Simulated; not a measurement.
# Y4S4, r2SCAN: a self-consistent calculation at fixed positions

Program: an electronic-structure code (development build), plane waves with its own PAW datasets. The cell is disordered. It was generated, and needn't be a real material.

## Input

Lengths are in Å, energies in eV and positions fractional. Keys for the starting density, mixing and convergence are left out.

```yaml
crystal:
  lattice:
    - [5.020646, 0.212879, -0.650906]
    - [-1.395207, 5.625653, 1.243346]
    - [-0.182445, 0.819709, 6.137008]
  atoms:
    - { symbol: "Y", position: [0.468968, 0.588409, 0.667161] }
    - { symbol: "Y", position: [0.782989, 0.941433, 0.258258] }
    - { symbol: "Y", position: [0.246181, 0.038184, 0.92792] }
    - { symbol: "Y", position: [0.005237, 0.485361, 0.98604] }
    - { symbol: S, position: [0.314215, 0.003589, 0.389377] }
    - { symbol: S, position: [0.600127, 0.201527, 0.595068] }
    - { symbol: S, position: [0.55087, 0.550474, 0.121087] }
    - { symbol: S, position: [0.111581, 0.313821, 0.444771] }
kpoints:
  mp_grid: { grid: [4, 4, 3], shift: [0.0, 0.0, 0.5] }
magnetization:
  spin_polarized: false
scf:
  occupations: { method: fermi_dirac }
  lower_state_search: "off"
hamiltonian:
  pseudopotentials: { kind: paw }
  xc: r2scan
basis:
  ecutwfc: 500
```

## Result

- Free energy: -19066.2449 eV per cell, -2383.2806 eV per atom (its zero depends on the PAW datasets)
- Energy extrapolated to zero smearing: -19066.1594 eV per cell
- Valence electrons: 68
- k-points at the start of the run: 26
- Spin: not polarised

Electrons near each atom are the smooth valence density's integral over a sphere (radii in Å: Y 1.40, S 1.32). The spheres may overlap, only waves up to 11 Å⁻¹ are summed, and the values aren't ionic charges.

| Atom | Electrons |
|---|---|
| Y 1 | 9.10 |
| Y 2 | 9.04 |
| Y 3 | 9.01 |
| Y 4 | 9.08 |
| S 5 | 5.66 |
| S 6 | 5.45 |
| S 7 | 5.45 |
| S 8 | 5.47 |

Long-wave Fourier components of the smooth valence density, as its integral over the cell times exp(-iG·r), in electrons:

| h k l | d, Å | Re | Im |
|---|---|---|---|
| 0 0 1 | 5.804 | 2.91 | -1.94 |
| 0 1 0 | 5.481 | 0.19 | -2.84 |
| 1 0 0 | 4.926 | -4.12 | -4.92 |
| 0 1 1 | 4.825 | -1.83 | -5.40 |
| 1 -1 0 | 4.048 | 4.28 | 2.69 |
| 1 -1 -1 | 3.925 | -7.25 | -3.65 |
| 1 0 -1 | 3.919 | 1.19 | 3.78 |
| 1 0 1 | 3.611 | 14.8 | -7.51 |
| 0 1 -1 | 3.471 | -4.35 | 9.53 |
| 1 1 0 | 3.372 | -3.13 | -5.62 |
| 1 1 1 | 3.110 | -0.32 | 0.14 |
| 0 1 2 | 2.989 | -1.67 | 4.01 |
| 1 -1 1 | 2.929 | 1.30 | -6.85 |
| 0 0 2 | 2.902 | 3.95 | 0.24 |

This state isn't known to be the ground state.
